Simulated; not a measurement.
# Sb2O8K6, r2SCAN: a self-consistent calculation at fixed positions

Program: an electronic-structure code (development build), plane waves with its own PAW datasets. The cell is strained, with displaced atoms. It was generated, and needn't be a real material.

## Input

Lengths are in Å, energies in eV and positions fractional. Keys for the starting density, mixing and convergence are left out.

```yaml
crystal:
  lattice:
    - [5.886683, 0.040879, -0.022193]
    - [0.046494, 6.681155, 0.008681]
    - [-1.846446, -0.005958, 5.226191]
  atoms:
    - { symbol: Sb, position: [0.496925, 0.870322, 0.240347] }
    - { symbol: Sb, position: [0.501852, 0.127541, 0.762899] }
    - { symbol: O, position: [0.282499, 0.330419, 0.552674] }
    - { symbol: O, position: [0.726882, 0.317472, 0.950199] }
    - { symbol: O, position: [0.730755, 0.662404, 0.473997] }
    - { symbol: O, position: [0.273251, 0.67339, 0.027668] }
    - { symbol: O, position: [0.298756, 0.098339, 0.005415] }
    - { symbol: O, position: [0.707987, 0.094783, 0.496018] }
    - { symbol: O, position: [0.698474, 0.887001, 0.989386] }
    - { symbol: O, position: [0.303344, 0.909537, 0.51141] }
    - { symbol: K, position: [0.495421, 0.370988, 0.254055] }
    - { symbol: K, position: [0.503651, 0.627188, 0.741957] }
    - { symbol: K, position: [0.000355, 0.120382, 0.233735] }
    - { symbol: K, position: [0.002281, 0.865626, 0.751421] }
    - { symbol: K, position: [0.000623, 0.613102, 0.240048] }
    - { symbol: K, position: [0.00174, 0.382359, 0.750167] }
kpoints:
  mp_grid: { grid: [3, 3, 4], shift: [0.0, 0.5, 0.0] }
magnetization:
  spin_polarized: false
scf:
  occupations: { method: fermi_dirac }
  lower_state_search: "off"
hamiltonian:
  pseudopotentials: { kind: paw }
  xc: r2scan
basis:
  ecutwfc: 500
```

## Result

- Free energy: -26802.8043 eV per cell, -1675.1753 eV per atom (its zero depends on the PAW datasets)
- Energy extrapolated to zero smearing: -26802.8043 eV per cell
- Valence electrons: 132
- k-points at the start of the run: 19
- Spin: not polarised

Electrons near each atom are the smooth valence density's integral over a sphere (radii in Å: Sb 1.40, O 0.95, K 1.40). The spheres may overlap, only waves up to 11 Å⁻¹ are summed, and the values aren't ionic charges.

| Atom | Electrons |
|---|---|
| Sb 1 | 13.47 |
| Sb 2 | 13.73 |
| O 3 | 5.80 |
| O 4 | 5.84 |
| O 5 | 5.75 |
| O 6 | 5.80 |
| O 7 | 5.79 |
| O 8 | 5.72 |
| O 9 | 5.77 |
| O 10 | 5.75 |
| K 11 | 8.18 |
| K 12 | 8.26 |
| K 13 | 8.19 |
| K 14 | 8.26 |
| K 15 | 8.05 |
| K 16 | 8.10 |

Long-wave Fourier components of the smooth valence density, as its integral over the cell times exp(-iG·r), in electrons:

| h k l | d, Å | Re | Im |
|---|---|---|---|
| 0 1 0 | 6.681 | 14.1 | 0.38 |
| 1 0 0 | 5.543 | -20.2 | -0.17 |
| 0 0 1 | 5.219 | 2.31 | 2.19 |
| 1 0 -1 | 4.663 | 0.67 | -0.23 |
| 1 1 0 | 4.295 | -10.4 | 0.00 |
| 1 -1 0 | 4.237 | -9.87 | -0.56 |
| 0 1 1 | 4.118 | 11.1 | -0.48 |
| 0 1 -1 | 4.108 | -7.61 | 0.61 |
| 1 1 -1 | 3.841 | 12.3 | 0.42 |
| 1 -1 -1 | 3.807 | -14.4 | 0.76 |
| 0 2 0 | 3.340 | -5.07 | -0.45 |
| 1 0 1 | 3.287 | -0.38 | -0.96 |
| 1 1 1 | 2.961 | -1.80 | -0.20 |
| 1 -1 1 | 2.938 | -0.59 | 0.40 |

This state isn't known to be the ground state.
